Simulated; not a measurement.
# KCuO3, r2SCAN: a self-consistent calculation at fixed positions

Program: an electronic-structure code (development build), plane waves with its own PAW datasets. The cell is a known structure type with other elements put in, at an estimated volume. It was generated, and needn't be a real material.

## Input

Lengths are in Å, energies in eV and positions fractional. Keys for the starting density, mixing and convergence are left out.

```yaml
crystal:
  lattice:
    - [4.02692443, 0.0, 0.0]
    - [0.0, 3.9696689, 0.0]
    - [-0.00705985, 0.0, 3.99807778]
  atoms:
    - { symbol: K, position: [0.9, 0.0, 0.8983] }
    - { symbol: Cu, position: [0.416, 0.5, 0.3803] }
    - { symbol: O, position: [0.3733, 0.0, 0.393] }
    - { symbol: O, position: [0.3821, 0.5, 0.896] }
    - { symbol: O, position: [0.8769, 0.5, 0.397] }
kpoints:
  mp_grid: { grid: [5, 5, 5], shift: [0.0, 0.0, 0.0] }
magnetization:
  spin_polarized: false
scf:
  occupations: { method: fermi_dirac }
  lower_state_search: "off"
hamiltonian:
  pseudopotentials: { kind: paw }
  xc: r2scan
basis:
  ecutwfc: 500
```

## Result

- Free energy: -9873.4190 eV per cell, -1974.6838 eV per atom (its zero depends on the PAW datasets)
- Energy extrapolated to zero smearing: -9873.3294 eV per cell
- Valence electrons: 46
- k-points at the start of the run: 39
- Spin: not polarised

Electrons near each atom are the smooth valence density's integral over a sphere (radii in Å: K 1.40, Cu 1.40, O 0.95). The spheres may overlap, only waves up to 11 Å⁻¹ are summed, and the values aren't ionic charges.

| Atom | Electrons |
|---|---|
| K 1 | 7.88 |
| Cu 2 | 19.00 |
| O 3 | 5.46 |
| O 4 | 5.46 |
| O 5 | 5.47 |

Long-wave Fourier components of the smooth valence density, as its integral over the cell times exp(-iG·r), in electrons:

| h k l | d, Å | Re | Im |
|---|---|---|---|
| 1 0 0 | 4.027 | -12.3 | -7.78 |
| 0 0 1 | 3.998 | -10.5 | -10.2 |
| 0 1 0 | 3.970 | -14.6 | 0.00 |
| 1 0 -1 | 2.840 | 14.1 | -3.57 |
| 1 0 1 | 2.835 | 4.49 | 13.7 |
| 1 1 0 | 2.827 | 13.0 | 6.65 |
| 1 -1 0 | 2.827 | 13.0 | 6.65 |
| 0 1 1 | 2.817 | 10.7 | 9.67 |
| 0 1 -1 | 2.817 | 10.7 | -9.67 |
| 1 1 -1 | 2.310 | 2.02 | 3.96 |
| 1 -1 -1 | 2.310 | 2.02 | 3.96 |
| 1 1 1 | 2.307 | -0.99 | 2.01 |
| 1 -1 1 | 2.307 | -0.99 | 2.01 |
| 2 0 0 | 2.014 | 6.81 | 21.6 |

This state isn't known to be the ground state.
